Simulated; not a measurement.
# Ba3In2O6, PBE: a self-consistent calculation at fixed positions

Program: an electronic-structure code (development build), plane waves with its own PAW datasets. The cell is strained, with displaced atoms. It was generated, and needn't be a real material.

## Input

Lengths are in Å, energies in eV and positions fractional. Keys for the starting density, mixing and convergence are left out.

```yaml
crystal:
  lattice:
    - [-0.017533, 4.099647, 0.029265]
    - [4.136854, -0.017533, -0.015892]
    - [2.100769, 1.965359, -10.851879]
  atoms:
    - { symbol: Ba, position: [0.466088, 0.46351, 0.008914] }
    - { symbol: In, position: [0.083791, 0.107077, 0.797207] }
    - { symbol: In, position: [0.905683, 0.891762, 0.204985] }
    - { symbol: O, position: [0.196345, 0.180028, 0.598061] }
    - { symbol: O, position: [0.787335, 0.813265, 0.39335] }
    - { symbol: Ba, position: [0.69061, 0.664161, 0.635597] }
    - { symbol: Ba, position: [0.312914, 0.332801, 0.362181] }
    - { symbol: O, position: [0.109939, 0.593153, 0.829293] }
    - { symbol: O, position: [0.604045, 0.078112, 0.832261] }
    - { symbol: O, position: [0.907775, 0.416939, 0.163756] }
    - { symbol: O, position: [0.408903, 0.904012, 0.165848] }
kpoints:
  mp_grid: { grid: [5, 5, 2], shift: [0.5, 0.0, 0.5] }
magnetization:
  spin_polarized: false
scf:
  occupations: { method: fermi_dirac }
  lower_state_search: "off"
hamiltonian:
  pseudopotentials: { kind: paw }
  xc: pbe
basis:
  ecutwfc: 420
```

## Result

- Free energy: -32456.8275 eV per cell, -2950.6207 eV per atom (its zero depends on the PAW datasets)
- Energy extrapolated to zero smearing: -32456.8274 eV per cell
- Valence electrons: 92
- k-points at the start of the run: 25
- Spin: not polarised

Electrons near each atom are the smooth valence density's integral over a sphere (radii in Å: Ba 1.40, In 1.40, O 0.95). The spheres may overlap, only waves up to 11 Å⁻¹ are summed, and the values aren't ionic charges.

| Atom | Electrons |
|---|---|
| Ba 1 | 7.46 |
| In 2 | 11.91 |
| In 3 | 11.92 |
| O 4 | 5.60 |
| O 5 | 5.63 |
| Ba 6 | 7.39 |
| Ba 7 | 7.41 |
| O 8 | 5.68 |
| O 9 | 5.70 |
| O 10 | 5.69 |
| O 11 | 5.71 |

Long-wave Fourier components of the smooth valence density, as its integral over the cell times exp(-iG·r), in electrons:

| h k l | d, Å | Re | Im |
|---|---|---|---|
| 0 0 1 | 10.857 | 6.54 | -0.70 |
| 0 0 2 | 5.429 | -21.1 | -0.69 |
| 0 1 1 | 4.069 | 8.65 | -0.26 |
| 0 1 0 | 4.058 | 7.99 | -0.35 |
| 1 0 0 | 4.038 | 9.12 | -0.54 |
| 1 0 1 | 4.018 | 7.35 | -0.15 |
| 0 0 3 | 3.619 | -17.5 | -0.86 |
| 0 1 2 | 3.603 | -9.20 | -0.86 |
| 1 0 -1 | 3.589 | -8.78 | -1.71 |
| 0 1 -1 | 3.580 | -10.7 | -1.31 |
| 1 0 2 | 3.546 | -11.2 | -1.45 |
| 0 1 3 | 3.007 | -15.6 | 0.48 |
| 1 0 -2 | 3.002 | -15.2 | -1.29 |
| 0 1 -2 | 2.984 | -14.4 | -2.64 |

This state isn't known to be the ground state.
